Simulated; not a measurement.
# Lu4In4Rh4, revPBE: a self-consistent calculation at fixed positions

Program: an electronic-structure code (development build), plane waves with its own PAW datasets. The cell matches entry 1534746 of the Crystallography Open Database, at 1.040 times its volume per atom.

## Input

Lengths are in Å, energies in eV and positions fractional. Keys for the starting density, mixing and convergence are left out.

```yaml
crystal:
  lattice:
    - [6.994197, 0.0, 0.0]
    - [0.0, 4.185778, 0.0]
    - [0.0, 0.0, 8.594057]
  atoms:
    - { symbol: Lu, position: [0.03837, 0.25, 0.82488] }
    - { symbol: Lu, position: [0.46163, 0.75, 0.32488] }
    - { symbol: Lu, position: [0.53837, 0.25, 0.67512] }
    - { symbol: Lu, position: [0.96163, 0.75, 0.17512] }
    - { symbol: In, position: [0.14215, 0.25, 0.44103] }
    - { symbol: In, position: [0.35785, 0.75, 0.94103] }
    - { symbol: In, position: [0.64215, 0.25, 0.05897] }
    - { symbol: In, position: [0.85785, 0.75, 0.55897] }
    - { symbol: Rh, position: [0.74589, 0.25, 0.36541] }
    - { symbol: Rh, position: [0.75411, 0.75, 0.86541] }
    - { symbol: Rh, position: [0.24589, 0.25, 0.13459] }
    - { symbol: Rh, position: [0.25411, 0.75, 0.63459] }
kpoints:
  mp_grid: { grid: [3, 4, 2], shift: [0.0, 0.0, 0.0] }
magnetization:
  spin_polarized: false
scf:
  occupations: { method: fermi_dirac }
  lower_state_search: "off"
hamiltonian:
  pseudopotentials: { kind: paw }
  xc: revpbe
basis:
  ecutwfc: 420
```

## Result

- Free energy: -107021.5069 eV per cell, -8918.4589 eV per atom (its zero depends on the PAW datasets)
- Energy extrapolated to zero smearing: -107021.4179 eV per cell
- Valence electrons: 220
- k-points at the start of the run: 12
- Spin: not polarised

Electrons near each atom are the smooth valence density's integral over a sphere (radii in Å: Lu 1.40, In 1.40, Rh 1.40). The spheres may overlap, only waves up to 11 Å⁻¹ are summed, and the values aren't ionic charges.

| Atom | Electrons |
|---|---|
| Lu 1 | 22.84 |
| Lu 2 | 22.84 |
| Lu 3 | 22.84 |
| Lu 4 | 22.84 |
| In 5 | 11.62 |
| In 6 | 11.62 |
| In 7 | 11.62 |
| In 8 | 11.62 |
| Rh 9 | 16.31 |
| Rh 10 | 16.31 |
| Rh 11 | 16.31 |
| Rh 12 | 16.31 |

Long-wave Fourier components of the smooth valence density, as its integral over the cell times exp(-iG·r), in electrons:

| h k l | d, Å | Re | Im |
|---|---|---|---|
| 1 0 1 | 5.425 | 14.3 | 0.00 |
| 1 0 -1 | 5.425 | 14.3 | 0.00 |
| 0 0 2 | 4.297 | -25.7 | 0.00 |
| 0 1 1 | 3.763 | 17.7 | 0.00 |
| 0 1 -1 | 3.763 | -17.7 | 0.00 |
| 1 0 2 | 3.661 | -16.1 | 0.00 |
| 1 0 -2 | 3.661 | 16.1 | 0.00 |
| 2 0 0 | 3.497 | 10.2 | 0.00 |
| 1 1 1 | 3.314 | -14.8 | 0.00 |
| 1 1 -1 | 3.314 | -14.8 | 0.00 |
| 1 -1 1 | 3.314 | 14.8 | 0.00 |
| 1 -1 -1 | 3.314 | 14.8 | 0.00 |
| 2 0 1 | 3.239 | 16.3 | 0.00 |
| 2 0 -1 | 3.239 | -16.3 | 0.00 |

This state isn't known to be the ground state.
